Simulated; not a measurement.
# KNb4O6, PBE: a self-consistent calculation at fixed positions

Program: an electronic-structure code (development build), plane waves with its own PAW datasets. The cell is a slab in vacuum. It was generated, and needn't be a real material.

## Input

Lengths are in Å, energies in eV and positions fractional. Keys for the starting density, mixing and convergence are left out.

```yaml
crystal:
  lattice:
    - [4.2345, 0.0, 0.0]
    - [-0.017347, -4.206522, 0.0]
    - [0.0, 0.0, 19.843257]
  atoms:
    - { symbol: K, position: [0.020883, 0.990794, 0.159736] }
    - { symbol: Nb, position: [0.522042, 0.978104, 0.368476] }
    - { symbol: Nb, position: [0.002116, 0.472247, 0.367661] }
    - { symbol: Nb, position: [0.495568, 0.484689, 0.261405] }
    - { symbol: Nb, position: [0.49187, 0.501166, 0.057293] }
    - { symbol: O, position: [0.495077, 0.509536, 0.153101] }
    - { symbol: O, position: [0.989225, 0.490297, 0.25672] }
    - { symbol: O, position: [0.502933, 0.972368, 0.260721] }
    - { symbol: O, position: [0.998925, 0.50885, 0.052824] }
    - { symbol: O, position: [0.522517, 0.980616, 0.058176] }
    - { symbol: O, position: [0.016522, 0.990744, 0.368943] }
kpoints:
  mp_grid: { grid: [4, 4, 1], shift: [0.5, 0.0, 0.0] }
magnetization:
  spin_polarized: false
scf:
  occupations: { method: fermi_dirac }
  lower_state_search: "off"
hamiltonian:
  pseudopotentials: { kind: paw }
  xc: pbe
basis:
  ecutwfc: 420
```

## Result

- Free energy: -23157.1374 eV per cell, -2105.1943 eV per atom (its zero depends on the PAW datasets)
- Energy extrapolated to zero smearing: -23157.0457 eV per cell
- Valence electrons: 97
- k-points at the start of the run: 8
- Spin: not polarised

Electrons near each atom are the smooth valence density's integral over a sphere (radii in Å: K 1.40, Nb 1.40, O 0.95). The spheres may overlap, only waves up to 11 Å⁻¹ are summed, and the values aren't ionic charges.

| Atom | Electrons |
|---|---|
| K 1 | 7.87 |
| Nb 2 | 11.44 |
| Nb 3 | 11.44 |
| Nb 4 | 11.48 |
| Nb 5 | 11.44 |
| O 6 | 5.69 |
| O 7 | 5.67 |
| O 8 | 5.70 |
| O 9 | 5.60 |
| O 10 | 5.62 |
| O 11 | 5.78 |

Long-wave Fourier components of the smooth valence density, as its integral over the cell times exp(-iG·r), in electrons:

| h k l | d, Å | Re | Im |
|---|---|---|---|
| 0 0 1 | 19.843 | 8.44 | -68.8 |
| 0 0 2 | 9.922 | -13.7 | 4.29 |
| 0 0 3 | 6.614 | 24.1 | -17.1 |
| 0 0 4 | 4.961 | -10.5 | -21.2 |
| 1 0 0 | 4.234 | -11.4 | 0.15 |
| 0 1 0 | 4.207 | -11.5 | 1.39 |
| 1 0 1 | 4.141 | -9.95 | 6.65 |
| 1 0 -1 | 4.141 | -9.82 | -7.95 |
| 0 1 1 | 4.115 | -9.74 | 8.44 |
| 0 1 -1 | 4.115 | -11.0 | -5.66 |
| 0 0 5 | 3.969 | 4.92 | -6.03 |
| 1 0 2 | 3.895 | -0.05 | 8.66 |
| 1 0 -2 | 3.895 | 2.46 | -7.88 |
| 0 1 2 | 3.873 | 2.24 | 9.00 |

This state isn't known to be the ground state.
